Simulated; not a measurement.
# F8K2Au2, PBEsol with spin-orbit coupling: a self-consistent calculation at fixed positions

Program: an electronic-structure code (development build), plane waves with its own PAW datasets. The cell matches entry 1510138 of the Crystallography Open Database, at 1.027 times its volume per atom.

## Input

Lengths are in Å, energies in eV and positions fractional. Keys for the starting density, mixing and convergence are left out.

```yaml
crystal:
  lattice:
    - [0.0, 6.043289, 0.0]
    - [6.043289, 0.0, 0.0]
    - [3.021644, 3.021644, -5.74062]
  atoms:
    - { symbol: F, position: [0.785, 0.285, 0.764] }
    - { symbol: F, position: [0.285, 0.451, 0.764] }
    - { symbol: F, position: [0.451, 0.951, 0.764] }
    - { symbol: F, position: [0.951, 0.785, 0.764] }
    - { symbol: F, position: [0.715, 0.549, 0.236] }
    - { symbol: F, position: [0.215, 0.715, 0.236] }
    - { symbol: F, position: [0.049, 0.215, 0.236] }
    - { symbol: F, position: [0.549, 0.049, 0.236] }
    - { symbol: K, position: [0.25, 0.25, 0.5] }
    - { symbol: K, position: [0.75, 0.75, 0.5] }
    - { symbol: Au, position: [0.5, 0.0, 0.0] }
    - { symbol: Au, position: [0.0, 0.5, 0.0] }
kpoints:
  mp_grid: { grid: [4, 4, 3], shift: [0.0, 0.0, 0.5] }
magnetization:
  noncollinear: true
  spin_orbit: true
scf:
  occupations: { method: fermi_dirac }
hamiltonian:
  pseudopotentials: { kind: paw_fr }
  xc: pbesol
total_charge: 1
basis:
  ecutwfc: 420
```

## Result

- Free energy: -35524.9310 eV per cell, -2960.4109 eV per atom (its zero depends on the PAW datasets)
- Energy extrapolated to zero smearing: -35524.8132 eV per cell
- Valence electrons: 111
- k-points at the start of the run: 17
- Spin: spinor wavefunctions, with every site's spin moment under 0.01 μB

Electrons near each atom are the smooth valence density's integral over a sphere (radii in Å: F 0.96, K 1.40, Au 1.40). The spheres may overlap, only waves up to 11 Å⁻¹ are summed, and the values aren't ionic charges.

| Atom | Electrons |
|---|---|
| F 1 | 6.62 |
| F 2 | 6.62 |
| F 3 | 6.62 |
| F 4 | 6.62 |
| F 5 | 6.62 |
| F 6 | 6.62 |
| F 7 | 6.62 |
| F 8 | 6.62 |
| K 9 | 7.82 |
| K 10 | 7.82 |
| Au 11 | 17.92 |
| Au 12 | 17.92 |

Long-wave Fourier components of the smooth valence density, as its integral over the cell times exp(-iG·r), in electrons:

| h k l | d, Å | Re | Im |
|---|---|---|---|
| 0 0 1 | 5.741 | 22.1 | 0.00 |
| 1 1 1 | 4.273 | -28.1 | 0.00 |
| 1 -1 0 | 4.273 | -28.1 | 0.00 |
| 1 1 0 | 3.428 | -37.6 | 0.00 |
| 1 -1 1 | 3.428 | -37.6 | 0.00 |
| 1 -1 -1 | 3.428 | -37.6 | 0.00 |
| 1 1 2 | 3.428 | -37.6 | 0.00 |
| 0 2 1 | 3.022 | 11.3 | 0.00 |
| 2 0 1 | 3.022 | 11.3 | 0.00 |
| 0 0 2 | 2.870 | -9.82 | 0.00 |
| 0 2 0 | 2.674 | 9.57 | 0.00 |
| 0 2 2 | 2.674 | 9.57 | 0.00 |
| 2 0 0 | 2.674 | 9.57 | 0.00 |
| 2 0 2 | 2.674 | 9.57 | 0.00 |

This state isn't known to be the ground state.
